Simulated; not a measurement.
# Ti, PBE: a self-consistent calculation at fixed positions

Program: an electronic-structure code (development build), plane waves with its own PAW datasets. The system is an isolated atom, molecule or cluster in a periodic box.

## Input

Lengths are in Å, energies in eV and positions fractional. Keys for the starting density, mixing and convergence are left out.

```yaml
crystal:
  lattice:
    - [8.563763, 0.0, 0.0]
    - [0.0, 6.273823, 0.0]
    - [0.0, 0.0, 5.72295]
  atoms:
    - { symbol: Ti, position: [0.358599, 0.270152, 0.137342] }
kpoints:
  mp_grid: { grid: [1, 1, 1], shift: [0.0, 0.0, 0.0] }
magnetization:
  spin_polarized: false
scf:
  occupations: { method: fermi_dirac }
  lower_state_search: "off"
hamiltonian:
  pseudopotentials: { kind: paw }
  xc: pbe
basis:
  ecutwfc: 420
```

## Result

- Free energy: -2494.2029 eV per cell, -2494.2029 eV per atom (its zero depends on the PAW datasets)
- Energy extrapolated to zero smearing: -2493.9484 eV per cell
- Valence electrons: 12
- k-points at the start of the run: 1
- Spin: not polarised

Electrons near each atom are the smooth valence density's integral over a sphere (radii in Å: Ti 1.40). The spheres may overlap, only waves up to 11 Å⁻¹ are summed, and the values aren't ionic charges.

| Atom | Electrons |
|---|---|
| Ti 1 | 10.24 |

Long-wave Fourier components of the smooth valence density, as its integral over the cell times exp(-iG·r), in electrons:

| h k l | d, Å | Re | Im |
|---|---|---|---|
| 1 0 0 | 8.564 | -6.92 | -8.52 |
| 0 1 0 | 6.274 | -1.28 | -10.1 |
| 0 0 1 | 5.723 | 6.37 | -7.44 |
| 1 1 0 | 5.061 | -6.56 | 6.88 |
| 1 -1 0 | 5.061 | 8.08 | -5.02 |
| 1 0 1 | 4.758 | -9.21 | -0.23 |
| 1 0 -1 | 4.758 | 1.66 | -9.07 |
| 2 0 0 | 4.282 | -1.84 | 8.80 |
| 0 1 1 | 4.228 | -7.29 | -4.79 |
| 0 1 -1 | 4.228 | 5.86 | -6.46 |
| 1 1 1 | 3.791 | 0.84 | 8.25 |
| 1 1 -1 | 3.791 | -8.28 | -0.45 |
| 1 -1 1 | 3.791 | 1.26 | -8.20 |
| 1 -1 -1 | 3.791 | 7.90 | 2.51 |

This state isn't known to be the ground state.
